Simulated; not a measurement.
# Ti4C2S2, RPBE with spin-orbit coupling: a self-consistent calculation at fixed positions

Program: an electronic-structure code (development build), plane waves with its own PAW datasets. The cell is strained, with displaced atoms. It was generated, and needn't be a real material.

## Input

Lengths are in Å, energies in eV and positions fractional. Keys for the starting density, mixing and convergence are left out.

```yaml
crystal:
  lattice:
    - [1.56372, 2.80207, -0.026229]
    - [-1.561212, 2.800623, 0.018472]
    - [-0.155965, -0.015627, 11.218864]
  atoms:
    - { symbol: Ti, position: [0.350494, 0.296113, 0.090052], spin: 1, spin_axis: [-0.0139, -0.00139, 0.9999] }
    - { symbol: Ti, position: [0.680059, 0.721803, 0.615569], spin: 1, spin_axis: [-0.0139, -0.00139, 0.9999] }
    - { symbol: Ti, position: [0.232902, 0.405161, 0.388922], spin: 1, spin_axis: [-0.0139, -0.00139, 0.9999] }
    - { symbol: Ti, position: [0.612213, 0.627353, 0.879969], spin: 1, spin_axis: [-0.0139, -0.00139, 0.9999] }
    - { symbol: C, position: [0.066206, 0.908317, 0.023671] }
    - { symbol: C, position: [0.002846, 0.96064, 0.504851] }
    - { symbol: S, position: [0.684701, 0.68302, 0.243746] }
    - { symbol: S, position: [0.331272, 0.357973, 0.741844] }
kpoints:
  mp_grid: { grid: [7, 7, 2], shift: [0.5, 0.5, 0.0] }
magnetization:
  noncollinear: true
  spin_orbit: true
scf:
  occupations: { method: fermi_dirac, width: 0.0247 }
hamiltonian:
  pseudopotentials: { kind: paw_fr }
  xc: rpbe
basis:
  ecutwfc: 420
```

## Result

- Free energy: -12337.7737 eV per cell, -1542.2217 eV per atom (its zero depends on the PAW datasets)
- Energy extrapolated to zero smearing: -12337.7701 eV per cell
- Valence electrons: 68
- k-points at the start of the run: 98
- Spin: spinor wavefunctions, with every site's spin moment under 0.01 μB

Electrons near each atom are the smooth valence density's integral over a sphere (radii in Å: Ti 1.40, C 1.06, S 1.32). The spheres may overlap, only waves up to 11 Å⁻¹ are summed, and the values aren't ionic charges.

| Atom | Electrons |
|---|---|
| Ti 1 | 11.84 |
| Ti 2 | 11.61 |
| Ti 3 | 11.34 |
| Ti 4 | 11.26 |
| C 5 | 4.04 |
| C 6 | 3.83 |
| S 7 | 5.73 |
| S 8 | 5.96 |

Long-wave Fourier components of the smooth valence density, as its integral over the cell times exp(-iG·r), in electrons:

| h k l | d, Å | Re | Im |
|---|---|---|---|
| 0 0 1 | 11.216 | 0.58 | 1.50 |
| 0 0 2 | 5.608 | 5.39 | -1.24 |
| 0 0 3 | 3.739 | 2.48 | -3.23 |
| 0 0 4 | 2.804 | -15.7 | -4.48 |
| 1 1 0 | 2.801 | -11.9 | 1.25 |
| 1 0 0 | 2.729 | -9.04 | -2.48 |
| 0 1 0 | 2.728 | -11.8 | 3.32 |
| 1 1 -1 | 2.720 | -5.31 | -3.76 |
| 1 1 1 | 2.716 | 14.1 | 0.37 |
| 1 0 -1 | 2.668 | 4.72 | 2.64 |
| 0 1 1 | 2.665 | -9.73 | -3.23 |
| 1 0 1 | 2.636 | -15.8 | -5.62 |
| 0 1 -1 | 2.636 | 9.44 | -3.05 |
| 1 1 -2 | 2.509 | 0.05 | -1.90 |

This state isn't known to be the ground state.
